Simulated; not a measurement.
# Ti2S6Ba2, PBE +U: a self-consistent calculation at fixed positions

Program: an electronic-structure code (development build), plane waves with its own PAW datasets. The cell matches entry 7221351 of the Crystallography Open Database, at 1.036 times its volume per atom.

## Input

Lengths are in Å, energies in eV and positions fractional. Keys for the starting density, mixing and convergence are left out.

```yaml
crystal:
  lattice:
    - [6.83513068, 0.0, 0.0]
    - [-3.41756534, 5.91939921, 0.0]
    - [0.0, 0.0, 5.86590996]
  atoms:
    - { symbol: Ti, position: [0.0, 0.0, 0.0] }
    - { symbol: Ti, position: [0.0, 0.0, 0.5] }
    - { symbol: S, position: [0.1655, 0.331, 0.25] }
    - { symbol: S, position: [0.8345, 0.1655, 0.75] }
    - { symbol: S, position: [0.669, 0.8345, 0.25] }
    - { symbol: S, position: [0.8345, 0.669, 0.75] }
    - { symbol: S, position: [0.1655, 0.8345, 0.25] }
    - { symbol: S, position: [0.331, 0.1655, 0.75] }
    - { symbol: Ba, position: [0.3333, 0.6667, 0.75] }
    - { symbol: Ba, position: [0.6666, 0.3333, 0.25] }
kpoints:
  mp_grid: { grid: [3, 3, 3], shift: [0.0, 0.0, 0.5] }
magnetization:
  spin_polarized: true
scf:
  occupations: { method: cold, width: 0.0533 }
hamiltonian:
  pseudopotentials: { kind: paw }
  xc: pbe
  hubbard:
    projectors: all-electron-ortho-atomic
    sites: [{ species: Ti, l: d, u_eff: 6.35 }]
basis:
  ecutwfc: 420
```

## Result

- Free energy: -22316.3833 eV per cell, -2231.6383 eV per atom (its zero depends on the PAW datasets)
- Energy extrapolated to zero smearing: -22316.3833 eV per cell
- Valence electrons: 80
- k-points at the start of the run: 8
- Spin: collinear, with every site's spin moment under 0.01 μB

Electrons near each atom are the smooth valence density's integral over a sphere (radii in Å: Ti 1.40, S 1.32, Ba 1.40). The spheres may overlap, only waves up to 11 Å⁻¹ are summed, and the values aren't ionic charges.

| Atom | Electrons |
|---|---|
| Ti 1 | 10.94 |
| Ti 2 | 10.94 |
| S 3 | 5.40 |
| S 4 | 5.40 |
| S 5 | 5.40 |
| S 6 | 5.40 |
| S 7 | 5.40 |
| S 8 | 5.40 |
| Ba 9 | 7.29 |
| Ba 10 | 7.29 |

Long-wave Fourier components of the smooth valence density, as its integral over the cell times exp(-iG·r), in electrons:

| h k l | d, Å | Re | Im |
|---|---|---|---|
| 0 1 0 | 5.919 | 18.3 | 0.00 |
| 1 0 0 | 5.919 | 18.3 | 0.00 |
| 1 -1 0 | 5.919 | 18.3 | 0.00 |
| 0 1 1 | 4.167 | -2.51 | 0.00 |
| 0 1 -1 | 4.167 | 2.51 | 0.00 |
| 1 0 1 | 4.167 | 2.51 | 0.00 |
| 1 0 -1 | 4.167 | -2.51 | 0.00 |
| 1 -1 1 | 4.167 | -2.51 | 0.00 |
| 1 -1 -1 | 4.167 | 2.51 | 0.00 |
| 1 1 0 | 3.418 | 17.4 | 0.00 |
| 1 -2 0 | 3.418 | 17.4 | 0.00 |
| 2 -1 0 | 3.418 | 17.4 | 0.01 |
| 0 2 0 | 2.960 | 3.03 | 0.00 |
| 2 0 0 | 2.960 | 3.03 | 0.00 |

This state isn't known to be the ground state.
